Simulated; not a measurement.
# O2N4H8C2, r2SCAN: a self-consistent calculation at fixed positions

Program: an electronic-structure code (development build), plane waves with its own PAW datasets. The cell is a crystal's, with a point defect. It was generated, and needn't be a real material.

## Input

Lengths are in Å, energies in eV and positions fractional. Keys for the starting density, mixing and convergence are left out.

```yaml
crystal:
  lattice:
    - [5.823957, 0.033366, 0.035284]
    - [0.033366, 5.425535, 0.134574]
    - [0.029642, 0.113054, 4.549505]
  atoms:
    - { symbol: O, position: [0.00382, 0.509402, 0.587509] }
    - { symbol: O, position: [0.497127, 0.000267, 0.406859] }
    - { symbol: "N", position: [0.152913, 0.638335, 0.181634] }
    - { symbol: "N", position: [0.637927, 0.853337, 0.823277] }
    - { symbol: "N", position: [0.857255, 0.351864, 0.181397] }
    - { symbol: "N", position: [0.354009, 0.14833, 0.828262] }
    - { symbol: H, position: [0.255533, 0.7656, 0.294314] }
    - { symbol: H, position: [0.755728, 0.747042, 0.723336] }
    - { symbol: H, position: [0.743228, 0.241928, 0.286916] }
    - { symbol: H, position: [0.243208, 0.247005, 0.717234] }
    - { symbol: H, position: [0.142189, 0.647111, 0.971963] }
    - { symbol: H, position: [0.640406, 0.857379, 0.023695] }
    - { symbol: H, position: [0.860205, 0.355822, 0.970568] }
    - { symbol: C, position: [0.359852, 0.140033, 0.034937] }
    - { symbol: H, position: [0.993227, 0.503829, 0.33189] }
    - { symbol: C, position: [0.501065, 0.007127, 0.672648] }
kpoints:
  mp_grid: { grid: [3, 4, 4], shift: [0.0, 0.0, 0.0] }
magnetization:
  spin_polarized: false
scf:
  occupations: { method: fermi_dirac }
  lower_state_search: "off"
hamiltonian:
  pseudopotentials: { kind: paw }
  xc: r2scan
basis:
  ecutwfc: 500
```

## Result

- Free energy: -3286.6509 eV per cell, -205.4157 eV per atom (its zero depends on the PAW datasets)
- Energy extrapolated to zero smearing: -3286.5501 eV per cell
- Valence electrons: 48
- k-points at the start of the run: 26
- Spin: not polarised

Electrons near each atom are the smooth valence density's integral over a sphere (radii in Å: O 0.95, N 1.02, H 0.66, C 1.06). The spheres may overlap, only waves up to 11 Å⁻¹ are summed, and the values aren't ionic charges.

| Atom | Electrons |
|---|---|
| O 1 | 5.53 |
| O 2 | 6.06 |
| N 3 | 5.16 |
| N 4 | 5.78 |
| N 5 | 5.26 |
| N 6 | 6.58 |
| H 7 | 0.86 |
| H 8 | 0.94 |
| H 9 | 1.00 |
| H 10 | 0.97 |
| H 11 | 1.07 |
| H 12 | 1.17 |
| H 13 | 1.08 |
| C 14 | 5.49 |
| H 15 | 0.87 |
| C 16 | 5.83 |

Long-wave Fourier components of the smooth valence density, as its integral over the cell times exp(-iG·r), in electrons:

| h k l | d, Å | Re | Im |
|---|---|---|---|
| 1 0 0 | 5.823 | -4.00 | -2.38 |
| 0 1 0 | 5.420 | 3.59 | -1.87 |
| 0 0 1 | 4.545 | 1.37 | 0.50 |
| 1 1 0 | 3.990 | -22.6 | 0.19 |
| 1 -1 0 | 3.945 | -20.2 | -1.84 |
| 1 0 1 | 3.604 | -1.41 | -6.69 |
| 0 1 1 | 3.571 | -0.37 | 3.31 |
| 1 0 -1 | 3.562 | -0.07 | 3.68 |
| 0 1 -1 | 3.401 | 1.44 | -6.75 |
| 1 1 1 | 3.067 | 3.63 | -11.0 |
| 1 -1 -1 | 3.021 | 6.49 | -9.45 |
| 1 -1 1 | 2.939 | 5.80 | 6.76 |
| 1 1 -1 | 2.934 | 4.09 | 9.89 |
| 2 0 0 | 2.912 | 5.04 | 1.68 |

This state isn't known to be the ground state.
